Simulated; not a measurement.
# Cs2Zr2Mn2Se6, a composed functional: a self-consistent calculation at fixed positions

Program: an electronic-structure code (development build), plane waves with its own PAW datasets. The cell is a known structure type with other elements put in, at an estimated volume. It was generated, and needn't be a real material.

## Input

Lengths are in Å, energies in eV and positions fractional. Keys for the starting density, mixing and convergence are left out.

```yaml
crystal:
  lattice:
    - [3.91222341, 0.0, 0.0]
    - [1.95611221, -7.93921777, 0.0]
    - [0.0, 0.0, -10.23914097]
  atoms:
    - { symbol: Cs, position: [0.74457, 0.51086, 0.75] }
    - { symbol: Cs, position: [0.25543, 0.48914, 0.25] }
    - { symbol: Zr, position: [0.0, 0.0, 0.0] }
    - { symbol: Zr, position: [0.0, 0.0, 0.5] }
    - { symbol: Mn, position: [0.46521, 0.06958, 0.75] }
    - { symbol: Mn, position: [0.53479, 0.93042, 0.25] }
    - { symbol: Se, position: [0.38538, 0.22924, 0.9511] }
    - { symbol: Se, position: [0.61462, 0.77076, 0.4511] }
    - { symbol: Se, position: [0.61462, 0.77076, 0.0489] }
    - { symbol: Se, position: [0.38538, 0.22924, 0.5489] }
    - { symbol: Se, position: [0.05833, 0.88334, 0.75] }
    - { symbol: Se, position: [0.94167, 0.11666, 0.25] }
kpoints:
  mp_grid: { grid: [5, 3, 2], shift: [0.0, 0.5, 0.0] }
magnetization:
  spin_polarized: false
scf:
  occupations: { method: fermi_dirac, width: 0.0204 }
  lower_state_search: "off"
hamiltonian:
  pseudopotentials: { kind: paw }
  xc: { exchange: { pbe: 0.11, rpw86: 0.89 }, correlation: vwn5 }
basis:
  ecutwfc: 420
```

## Result

- Free energy: -61225.7707 eV per cell, -5102.1476 eV per atom (its zero depends on the PAW datasets)
- Energy extrapolated to zero smearing: -61225.7595 eV per cell
- Valence electrons: 168
- k-points at the start of the run: 16
- Spin: not polarised

Electrons near each atom are the smooth valence density's integral over a sphere (radii in Å: Cs 1.40, Zr 1.40, Mn 1.40, Se 1.40). The spheres may overlap, only waves up to 11 Å⁻¹ are summed, and the values aren't ionic charges.

| Atom | Electrons |
|---|---|
| Cs 1 | 6.72 |
| Cs 2 | 6.72 |
| Zr 3 | 10.04 |
| Zr 4 | 10.04 |
| Mn 5 | 14.58 |
| Mn 6 | 14.58 |
| Se 7 | 15.21 |
| Se 8 | 15.21 |
| Se 9 | 15.21 |
| Se 10 | 15.21 |
| Se 11 | 15.25 |
| Se 12 | 15.25 |

Long-wave Fourier components of the smooth valence density, as its integral over the cell times exp(-iG·r), in electrons:

| h k l | d, Å | Re | Im |
|---|---|---|---|
| 0 1 0 | 7.939 | 62.1 | 0.00 |
| 0 1 1 | 6.274 | 8.65 | 0.00 |
| 0 1 -1 | 6.274 | -8.65 | 0.00 |
| 0 0 2 | 5.120 | -2.08 | 0.00 |
| 0 1 2 | 4.303 | -10.0 | 0.00 |
| 0 1 -2 | 4.303 | -10.0 | 0.00 |
| 0 2 0 | 3.970 | -6.76 | 0.00 |
| 1 0 0 | 3.799 | -22.8 | 0.00 |
| 1 1 0 | 3.799 | -22.8 | 0.00 |
| 0 2 1 | 3.701 | -1.70 | 0.00 |
| 0 2 -1 | 3.701 | 1.70 | 0.00 |
| 1 0 1 | 3.561 | 15.3 | 0.00 |
| 1 0 -1 | 3.561 | -15.3 | 0.00 |
| 1 1 1 | 3.561 | -15.3 | 0.00 |

This state isn't known to be the ground state.
